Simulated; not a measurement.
# SiH, PBE: a self-consistent calculation at fixed positions

Program: an electronic-structure code (development build), plane waves with its own PAW datasets. The system is an isolated atom, molecule or cluster in a periodic box.

## Input

Lengths are in Å, energies in eV and positions fractional. Keys for the starting density, mixing and convergence are left out.

```yaml
crystal:
  lattice:
    - [9.945407, 0.0, 0.0]
    - [0.0, 11.094822, 0.0]
    - [0.0, 0.0, 10.611642]
  atoms:
    - { symbol: Si, position: [0.885064, 0.815031, 0.019908] }
    - { symbol: H, position: [0.867419, 0.812431, 0.889879] }
kpoints:
  mp_grid: { grid: [1, 1, 1], shift: [0.0, 0.0, 0.0] }
magnetization:
  spin_polarized: false
scf:
  occupations: { method: fermi_dirac, width: 0.0339 }
  lower_state_search: "off"
hamiltonian:
  pseudopotentials: { kind: paw }
  xc: pbe
basis:
  ecutwfc: 420
```

## Result

- Free energy: -647.4926 eV per cell, -323.7463 eV per atom (its zero depends on the PAW datasets)
- Energy extrapolated to zero smearing: -647.4544 eV per cell
- Valence electrons: 5
- k-points at the start of the run: 1
- Spin: not polarised

Electrons near each atom are the smooth valence density's integral over a sphere (radii in Å: Si 1.40, H 0.66). The spheres may overlap, only waves up to 11 Å⁻¹ are summed, and the values aren't ionic charges.

| Atom | Electrons |
|---|---|
| Si 1 | 3.02 |
| H 2 | 0.79 |

Long-wave Fourier components of the smooth valence density, as its integral over the cell times exp(-iG·r), in electrons:

| h k l | d, Å | Re | Im |
|---|---|---|---|
| 0 1 0 | 11.095 | 1.81 | 4.22 |
| 0 0 1 | 10.612 | 4.24 | 0.12 |
| 1 0 0 | 9.945 | 3.30 | 3.05 |
| 0 1 1 | 7.669 | 1.38 | 3.63 |
| 0 1 -1 | 7.669 | 1.69 | 3.52 |
| 1 1 0 | 7.406 | -1.39 | 3.90 |
| 1 -1 0 | 7.406 | 3.78 | -1.69 |
| 1 0 1 | 7.257 | 2.64 | 2.64 |
| 1 0 -1 | 7.257 | 2.98 | 2.50 |
| 1 1 1 | 6.073 | -1.31 | 3.16 |
| 1 1 -1 | 6.073 | -1.00 | 3.45 |
| 1 -1 1 | 6.073 | 3.22 | -1.23 |
| 1 -1 -1 | 6.073 | 3.18 | -1.65 |
| 0 2 0 | 5.547 | -2.49 | 2.61 |

This state isn't known to be the ground state.
